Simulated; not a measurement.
# Pt6Ga2, PBE: a self-consistent calculation at fixed positions

Program: an electronic-structure code (development build), plane waves with its own PAW datasets. The cell is a known structure type with other elements put in, at an estimated volume. It was generated, and needn't be a real material.

## Input

Lengths are in Å, energies in eV and positions fractional. Keys for the starting density, mixing and convergence are left out.

```yaml
crystal:
  lattice:
    - [0.0, 0.0, 6.039078]
    - [4.964034, -3.48933, 3.019539]
    - [4.964034, 3.48933, -3.019539]
  atoms:
    - { symbol: Pt, position: [0.0, 0.5, 0.5] }
    - { symbol: Pt, position: [0.5, 0.0, 0.5] }
    - { symbol: Pt, position: [0.0, 0.0, 0.5] }
    - { symbol: Pt, position: [0.5, 0.5, 0.0] }
    - { symbol: Pt, position: [0.0, 0.5, 0.0] }
    - { symbol: Ga, position: [0.5, 0.0, 0.0] }
    - { symbol: Ga, position: [0.0, 0.0, 0.0] }
    - { symbol: Pt, position: [0.5, 0.5, 0.5] }
kpoints:
  mp_grid: { grid: [4, 3, 3], shift: [0.0, 0.5, 0.5] }
magnetization:
  spin_polarized: false
scf:
  occupations: { method: fermi_dirac }
  lower_state_search: "off"
hamiltonian:
  pseudopotentials: { kind: paw }
  xc: pbe
basis:
  ecutwfc: 420
```

## Result

- Free energy: -82694.8291 eV per cell, -10336.8536 eV per atom (its zero depends on the PAW datasets)
- Energy extrapolated to zero smearing: -82694.6288 eV per cell
- Valence electrons: 134
- k-points at the start of the run: 14
- Spin: not polarised

Electrons near each atom are the smooth valence density's integral over a sphere (radii in Å: Pt 1.40, Ga 1.40). The spheres may overlap, only waves up to 11 Å⁻¹ are summed, and the values aren't ionic charges.

| Atom | Electrons |
|---|---|
| Pt 1 | 16.40 |
| Pt 2 | 16.46 |
| Pt 3 | 16.46 |
| Pt 4 | 16.46 |
| Pt 5 | 16.46 |
| Ga 6 | 11.45 |
| Ga 7 | 11.45 |
| Pt 8 | 16.40 |

Long-wave Fourier components of the smooth valence density, as its integral over the cell times exp(-iG·r), in electrons:

| h k l | d, Å | Re | Im |
|---|---|---|---|
| 0 0 1 | 5.709 | -8.18 | 0.00 |
| 0 1 0 | 5.709 | -8.18 | 0.00 |
| 0 1 1 | 4.964 | -7.60 | 0.00 |
| 0 1 -1 | 3.489 | -5.19 | 0.00 |
| 2 1 -1 | 3.019 | -3.72 | 0.00 |
| 0 1 2 | 2.990 | -3.70 | 0.00 |
| 0 2 1 | 2.990 | -3.70 | 0.00 |
| 0 0 2 | 2.855 | 79.1 | 0.00 |
| 0 2 0 | 2.855 | 79.1 | 0.00 |
| 2 0 -1 | 2.669 | -2.37 | 0.00 |
| 2 1 0 | 2.669 | -2.37 | 0.00 |
| 2 1 -2 | 2.669 | -2.39 | 0.00 |
| 2 2 -1 | 2.669 | -2.39 | 0.00 |
| 2 0 -2 | 2.580 | 71.8 | 0.00 |

This state isn't known to be the ground state.
